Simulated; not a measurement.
# Ho2Br2O4H4, a composed functional: a self-consistent calculation at fixed positions

Program: an electronic-structure code (development build), plane waves with its own PAW datasets. The cell is a known structure type with other elements put in, then strained and with its atoms displaced. It was generated, and needn't be a real material.

## Input

Lengths are in Å, energies in eV and positions fractional. Keys for the starting density, mixing and convergence are left out.

```yaml
crystal:
  lattice:
    - [6.27146, -0.172902, 0.010876]
    - [-0.100801, 3.683708, 0.047873]
    - [-1.947016, 0.137577, 6.392043]
  atoms:
    - { symbol: Ho, position: [0.286661, 0.250898, 0.114264] }
    - { symbol: Ho, position: [0.713472, 0.747055, 0.88379] }
    - { symbol: Br, position: [0.23469, 0.748162, 0.427448] }
    - { symbol: Br, position: [0.763695, 0.247096, 0.573065] }
    - { symbol: O, position: [0.105324, 0.750252, 0.911141] }
    - { symbol: O, position: [0.897613, 0.249459, 0.090601] }
    - { symbol: H, position: [0.127117, 0.754013, 0.770367] }
    - { symbol: H, position: [0.869765, 0.245671, 0.230267] }
    - { symbol: O, position: [0.546813, 0.746753, 0.158503] }
    - { symbol: O, position: [0.450218, 0.255692, 0.838983] }
    - { symbol: H, position: [0.659231, 0.755787, 0.302989] }
    - { symbol: H, position: [0.343689, 0.255782, 0.699387] }
kpoints:
  mp_grid: { grid: [3, 5, 3], shift: [0.0, 0.0, 0.5] }
magnetization:
  spin_polarized: false
scf:
  occupations: { method: fermi_dirac }
  lower_state_search: standard
hamiltonian:
  pseudopotentials: { kind: paw }
  xc: { exchange: r2scan, correlation: pbe }
basis:
  ecutwfc: 500
```

## Result

- Free energy: -30589.5881 eV per cell, -2549.1323 eV per atom (its zero depends on the PAW datasets)
- Energy extrapolated to zero smearing: -30589.2200 eV per cell
- Valence electrons: 84
- k-points at the start of the run: 23
- Spin: not polarised

Electrons near each atom are the smooth valence density's integral over a sphere (radii in Å: Ho 1.40, Br 1.40, O 0.95, H 0.66). The spheres may overlap, only waves up to 11 Å⁻¹ are summed, and the values aren't ionic charges.

| Atom | Electrons |
|---|---|
| Ho 1 | 18.76 |
| Ho 2 | 18.75 |
| Br 3 | 6.22 |
| Br 4 | 6.23 |
| O 5 | 5.90 |
| O 6 | 5.88 |
| H 7 | 1.00 |
| H 8 | 0.98 |
| O 9 | 5.87 |
| O 10 | 5.90 |
| H 11 | 0.94 |
| H 12 | 1.03 |

Long-wave Fourier components of the smooth valence density, as its integral over the cell times exp(-iG·r), in electrons:

| h k l | d, Å | Re | Im |
|---|---|---|---|
| 0 0 1 | 6.394 | 32.7 | 0.18 |
| 1 0 0 | 5.998 | -8.82 | -0.17 |
| 1 0 -1 | 5.184 | 13.9 | -0.11 |
| 1 0 1 | 3.854 | -19.9 | -0.37 |
| 0 1 0 | 3.679 | -0.55 | 0.00 |
| 1 0 -2 | 3.235 | 20.9 | -0.39 |
| 0 1 1 | 3.225 | -13.2 | -0.21 |
| 1 -1 0 | 3.201 | 18.3 | 0.00 |
| 0 0 2 | 3.197 | 5.55 | -0.05 |
| 0 1 -1 | 3.153 | 12.3 | 0.14 |
| 1 -1 -1 | 3.089 | 13.5 | -0.41 |
| 2 0 -1 | 3.078 | -14.7 | 0.35 |
| 1 1 0 | 3.075 | -17.4 | -0.03 |
| 2 0 0 | 2.999 | -20.3 | 0.07 |

This state isn't known to be the ground state.
